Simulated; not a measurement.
# SrTe, a composed functional: a self-consistent calculation at fixed positions

Program: an electronic-structure code (development build), plane waves with its own PAW datasets. The cell is a known structure type with other elements put in, then strained and with its atoms displaced. It was generated, and needn't be a real material.

## Input

Lengths are in Å, energies in eV and positions fractional. Keys for the starting density, mixing and convergence are left out.

```yaml
crystal:
  lattice:
    - [-0.149199, 3.247487, 3.447802]
    - [3.184784, -0.020381, 3.318984]
    - [3.270626, 3.204512, -0.106223]
  atoms:
    - { symbol: Sr, position: [0.04593, 0.970545, 0.982978] }
    - { symbol: Te, position: [0.497387, 0.483923, 0.472791] }
kpoints:
  mp_grid: { grid: [5, 5, 5], shift: [0.5, 0.0, 0.0] }
magnetization:
  spin_polarized: false
scf:
  occupations: { method: cold, width: 0.0143 }
  lower_state_search: "off"
hamiltonian:
  pseudopotentials: { kind: paw }
  xc: { exchange: r2scan, correlation: pbe }
basis:
  ecutwfc: 500
```

## Result

- Free energy: -10553.2274 eV per cell, -5276.6137 eV per atom (its zero depends on the PAW datasets)
- Energy extrapolated to zero smearing: -10553.2274 eV per cell
- Valence electrons: 26
- k-points at the start of the run: 63
- Spin: not polarised

Electrons near each atom are the smooth valence density's integral over a sphere (radii in Å: Sr 1.40, Te 1.40). The spheres may overlap, only waves up to 11 Å⁻¹ are summed, and the values aren't ionic charges.

| Atom | Electrons |
|---|---|
| Sr 1 | 8.00 |
| Te 2 | 14.26 |

Long-wave Fourier components of the smooth valence density, as its integral over the cell times exp(-iG·r), in electrons:

| h k l | d, Å | Re | Im |
|---|---|---|---|
| 1 0 0 | 3.956 | -5.89 | -1.92 |
| 0 0 1 | 3.886 | -5.46 | -1.33 |
| 0 1 0 | 3.764 | -5.53 | -0.07 |
| 1 1 1 | 3.731 | -4.99 | -3.18 |
| 1 1 0 | 3.430 | 15.8 | 0.69 |
| 0 1 1 | 3.296 | 14.7 | 4.21 |
| 1 0 1 | 3.236 | 14.8 | 0.99 |
| 1 0 -1 | 2.464 | 10.8 | -2.54 |
| 2 1 1 | 2.361 | 10.1 | 1.27 |
| 0 1 -1 | 2.347 | 10.5 | -0.26 |
| 1 -1 0 | 2.331 | 10.0 | -2.06 |
| 1 2 1 | 2.298 | 9.63 | 3.27 |
| 1 1 2 | 2.287 | 9.36 | 3.45 |
| 2 1 0 | 2.098 | -3.77 | -1.86 |

This state isn't known to be the ground state.
